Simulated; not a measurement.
# Ba3SnOCuSiB4N4, PBE +U: a self-consistent calculation at fixed positions

Program: an electronic-structure code (development build), plane waves with its own PAW datasets. The cell is a stack of two films. It was generated, and needn't be a real material.

## Input

Lengths are in Å, energies in eV and positions fractional. Keys for the starting density, mixing and convergence are left out.

```yaml
crystal:
  lattice:
    - [5.472628, -0.046338, 0.033781]
    - [0.046338, -5.631151, -0.049126]
    - [0.069716, 0.101386, 11.279548]
  atoms:
    - { symbol: Ba, position: [0.702092, 0.272757, 0.350452] }
    - { symbol: Ba, position: [0.695432, 0.747909, 0.123596] }
    - { symbol: Ba, position: [0.207081, 0.240027, 0.120032] }
    - { symbol: Sn, position: [0.206165, 0.74848, 0.338571] }
    - { symbol: O, position: [0.710758, 0.254184, 0.113921] }
    - { symbol: Cu, position: [0.744991, 0.468619, 0.930083] }
    - { symbol: Si, position: [0.242389, 0.939483, 0.672935] }
    - { symbol: B, position: [0.064891, 0.120018, 0.7537] }
    - { symbol: B, position: [0.40984, 0.780427, 0.767281] }
    - { symbol: B, position: [0.426637, 0.129601, 0.595266] }
    - { symbol: B, position: [0.095393, 0.780352, 0.595007] }
    - { symbol: "N", position: [0.965991, 0.264709, 0.834395] }
    - { symbol: "N", position: [0.546895, 0.661322, 0.825525] }
    - { symbol: "N", position: [0.535108, 0.254685, 0.526766] }
    - { symbol: "N", position: [0.955166, 0.661531, 0.520436] }
kpoints:
  mp_grid: { grid: [4, 3, 2], shift: [0.0, 0.0, 0.0] }
magnetization:
  spin_polarized: true
scf:
  occupations: { method: fermi_dirac }
hamiltonian:
  pseudopotentials: { kind: paw }
  xc: pbe
  hubbard:
    projectors: all-electron-ortho-atomic
    sites: [{ species: Cu, l: d, u_eff: 3.42 }]
basis:
  ecutwfc: 420
```

## Result

- Free energy: -33851.3496 eV per cell, -2256.7566 eV per atom (its zero depends on the PAW datasets)
- Energy extrapolated to zero smearing: -33851.2415 eV per cell
- Valence electrons: 105
- k-points at the start of the run: 14
- Spin: collinear, with every site's spin moment under 0.01 μB

Electrons near each atom are the smooth valence density's integral over a sphere (radii in Å: Ba 1.40, Sn 1.40, O 0.95, Cu 1.40, Si 1.40, B 1.15, N 1.02). The spheres may overlap, only waves up to 11 Å⁻¹ are summed, and the values aren't ionic charges.

| Atom | Electrons |
|---|---|
| Ba 1 | 7.55 |
| Ba 2 | 7.42 |
| Ba 3 | 7.37 |
| Sn 4 | 12.11 |
| O 5 | 5.55 |
| Cu 6 | 18.72 |
| Si 7 | 5.74 |
| B 8 | 3.88 |
| B 9 | 4.31 |
| B 10 | 4.22 |
| B 11 | 4.04 |
| N 12 | 4.96 |
| N 13 | 5.12 |
| N 14 | 5.24 |
| N 15 | 4.86 |

Eigenvalues of the Hubbard occupation matrices (spin up; spin down):

- Cu 6 3d: 0.94 0.96 0.99 0.99 0.99; 0.94 0.96 0.99 0.99 0.99

Long-wave Fourier components of the smooth valence density, as its integral over the cell times exp(-iG·r), in electrons:

| h k l | d, Å | Re | Im |
|---|---|---|---|
| 0 0 1 | 11.278 | 10.8 | -4.85 |
| 0 0 2 | 5.639 | 4.22 | 10.0 |
| 0 1 0 | 5.630 | -16.7 | -3.52 |
| 1 0 0 | 5.472 | -1.29 | 15.5 |
| 0 1 -1 | 5.074 | -17.0 | -6.12 |
| 0 1 1 | 5.002 | -14.8 | -13.9 |
| 1 0 1 | 4.947 | -6.47 | 23.0 |
| 1 0 -1 | 4.899 | 2.64 | 23.2 |
| 0 1 -2 | 4.020 | -6.94 | 10.2 |
| 1 1 0 | 3.957 | 15.3 | -19.1 |
| 1 0 2 | 3.952 | -8.99 | 19.3 |
| 0 1 2 | 3.949 | -18.7 | -24.7 |
| 1 0 -2 | 3.902 | 6.35 | 14.1 |
| 1 -1 0 | 3.891 | -13.6 | -24.0 |

This state isn't known to be the ground state.
